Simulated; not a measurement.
# Rh8Sr4, PBE: a self-consistent calculation at fixed positions

Program: an electronic-structure code (development build), plane waves with its own PAW datasets. The cell is strained, with displaced atoms. It was generated, and needn't be a real material.

## Input

Lengths are in Å, energies in eV and positions fractional. Keys for the starting density, mixing and convergence are left out.

```yaml
crystal:
  lattice:
    - [-7.922532, 3.902114, 3.893967]
    - [3.997212, 0.041206, 3.924653]
    - [4.023268, 4.010969, 0.015149]
  atoms:
    - { symbol: Rh, position: [0.306965, 0.945353, 0.930885] }
    - { symbol: Rh, position: [0.821382, 0.442983, 0.443594] }
    - { symbol: Rh, position: [0.068276, 0.677951, 0.685414] }
    - { symbol: Rh, position: [0.562537, 0.180712, 0.180206] }
    - { symbol: Rh, position: [0.314611, 0.931426, 0.454576] }
    - { symbol: Rh, position: [0.811488, 0.416942, 0.938744] }
    - { symbol: Rh, position: [0.323474, 0.437397, 0.933217] }
    - { symbol: Rh, position: [0.813646, 0.935007, 0.442789] }
    - { symbol: Sr, position: [0.996525, 0.98924, 0.00245] }
    - { symbol: Sr, position: [0.488757, 0.519535, 0.462524] }
    - { symbol: Sr, position: [0.11264, 0.364957, 0.364782] }
    - { symbol: Sr, position: [0.623032, 0.869224, 0.893735] }
kpoints:
  mp_grid: { grid: [2, 4, 4], shift: [0.0, 0.0, 0.5] }
magnetization:
  spin_polarized: false
scf:
  occupations: { method: fermi_dirac, width: 0.0471 }
  lower_state_search: "off"
hamiltonian:
  pseudopotentials: { kind: paw }
  xc: pbe
basis:
  ecutwfc: 420
```

## Result

- Free energy: -65402.3610 eV per cell, -5450.1967 eV per atom (its zero depends on the PAW datasets)
- Energy extrapolated to zero smearing: -65402.2948 eV per cell
- Valence electrons: 176
- k-points at the start of the run: 16
- Spin: not polarised

Electrons near each atom are the smooth valence density's integral over a sphere (radii in Å: Rh 1.40, Sr 1.40). The spheres may overlap, only waves up to 11 Å⁻¹ are summed, and the values aren't ionic charges.

| Atom | Electrons |
|---|---|
| Rh 1 | 16.12 |
| Rh 2 | 16.11 |
| Rh 3 | 16.13 |
| Rh 4 | 16.11 |
| Rh 5 | 16.11 |
| Rh 6 | 16.11 |
| Rh 7 | 16.13 |
| Rh 8 | 16.11 |
| Sr 9 | 8.14 |
| Sr 10 | 8.14 |
| Sr 11 | 8.14 |
| Sr 12 | 8.14 |

Long-wave Fourier components of the smooth valence density, as its integral over the cell times exp(-iG·r), in electrons:

| h k l | d, Å | Re | Im |
|---|---|---|---|
| 1 0 0 | 9.069 | 0.33 | -0.57 |
| 1 -1 -1 | 4.830 | -0.65 | 1.37 |
| 0 0 1 | 4.806 | 0.29 | 0.64 |
| 0 1 0 | 4.731 | 0.54 | -0.03 |
| 0 1 1 | 4.609 | -22.7 | -27.2 |
| 1 0 -1 | 4.586 | -29.4 | -23.4 |
| 1 -1 0 | 4.547 | -26.8 | -22.7 |
| 2 0 0 | 4.535 | -22.7 | 27.8 |
| 2 -1 -1 | 3.985 | -0.38 | -0.68 |
| 1 0 1 | 3.973 | -0.20 | 1.67 |
| 1 1 0 | 3.913 | 0.66 | -0.82 |
| 1 1 1 | 3.637 | 3.00 | 2.73 |
| 2 0 -1 | 3.624 | 1.72 | 1.72 |
| 2 -1 0 | 3.618 | -4.65 | -1.73 |

This state isn't known to be the ground state.
